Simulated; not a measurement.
# Tb4Ge8Pt4, PBE: a self-consistent calculation at fixed positions

Program: an electronic-structure code (development build), plane waves with its own PAW datasets. The cell is strained, with displaced atoms. It was generated, and needn't be a real material.

## Input

Lengths are in Å, energies in eV and positions fractional. Keys for the starting density, mixing and convergence are left out.

```yaml
crystal:
  lattice:
    - [-0.069715, 0.001201, 8.825222]
    - [4.380893, -0.014544, -0.034665]
    - [2.197913, 8.267318, -4.428818]
  atoms:
    - { symbol: Tb, position: [0.696918, 0.796266, 0.394874] }
    - { symbol: Tb, position: [0.297976, 0.205546, 0.601032] }
    - { symbol: Ge, position: [0.072565, 0.400814, 0.152328] }
    - { symbol: Ge, position: [0.923469, 0.577194, 0.853782] }
    - { symbol: Ge, position: [0.650561, 0.207001, 0.609081] }
    - { symbol: Ge, position: [0.047399, 0.806243, 0.397148] }
    - { symbol: Ge, position: [0.346214, 0.806311, 0.395712] }
    - { symbol: Ge, position: [0.939123, 0.207146, 0.599135] }
    - { symbol: Ge, position: [0.570944, 0.448352, 0.138235] }
    - { symbol: Ge, position: [0.415129, 0.58288, 0.84958] }
    - { symbol: Tb, position: [0.26324, 0.99373, 0.010855] }
    - { symbol: Tb, position: [0.737853, 0.013647, 0.994966] }
    - { symbol: Pt, position: [0.391164, 0.369645, 0.292203] }
    - { symbol: Pt, position: [0.099427, 0.627319, 0.704295] }
    - { symbol: Pt, position: [0.607788, 0.647156, 0.700159] }
    - { symbol: Pt, position: [0.905266, 0.347187, 0.298263] }
kpoints:
  mp_grid: { grid: [3, 4, 2], shift: [0.0, 0.5, 0.0] }
magnetization:
  spin_polarized: false
scf:
  occupations: { method: fermi_dirac }
  lower_state_search: "off"
hamiltonian:
  pseudopotentials: { kind: paw }
  xc: pbe
basis:
  ecutwfc: 420
```

## Result

- Free energy: -124220.1843 eV per cell, -7763.7615 eV per atom (its zero depends on the PAW datasets)
- Energy extrapolated to zero smearing: -124218.4883 eV per cell
- Valence electrons: 260
- k-points at the start of the run: 12
- Spin: not polarised

Electrons near each atom are the smooth valence density's integral over a sphere (radii in Å: Tb 1.40, Ge 1.40, Pt 1.40). The spheres may overlap, only waves up to 11 Å⁻¹ are summed, and the values aren't ionic charges.

| Atom | Electrons |
|---|---|
| Tb 1 | 16.95 |
| Tb 2 | 16.96 |
| Ge 3 | 13.08 |
| Ge 4 | 13.02 |
| Ge 5 | 13.19 |
| Ge 6 | 13.15 |
| Ge 7 | 13.13 |
| Ge 8 | 13.11 |
| Ge 9 | 13.13 |
| Ge 10 | 13.17 |
| Tb 11 | 16.78 |
| Tb 12 | 16.79 |
| Pt 13 | 17.19 |
| Pt 14 | 17.18 |
| Pt 15 | 17.20 |
| Pt 16 | 17.20 |

Long-wave Fourier components of the smooth valence density, as its integral over the cell times exp(-iG·r), in electrons:

| h k l | d, Å | Re | Im |
|---|---|---|---|
| 0 0 1 | 8.275 | -22.3 | -0.76 |
| 1 0 0 | 7.787 | -2.41 | -0.49 |
| 1 0 -1 | 7.786 | -1.27 | 0.34 |
| 1 0 1 | 4.678 | -5.16 | -1.26 |
| 1 0 -2 | 4.677 | -0.57 | -1.14 |
| 2 0 -1 | 4.412 | -23.3 | 2.79 |
| 0 1 0 | 4.242 | -24.7 | -1.07 |
| 0 1 1 | 4.228 | -17.5 | -2.30 |
| 0 0 2 | 4.138 | -9.94 | -1.74 |
| 1 -1 -1 | 3.949 | -6.27 | 4.46 |
| 1 1 0 | 3.899 | -3.05 | -3.83 |
| 2 0 0 | 3.894 | 0.12 | 1.94 |
| 2 0 -2 | 3.893 | 4.61 | -0.03 |
| 1 -1 0 | 3.572 | -0.53 | 5.44 |

This state isn't known to be the ground state.
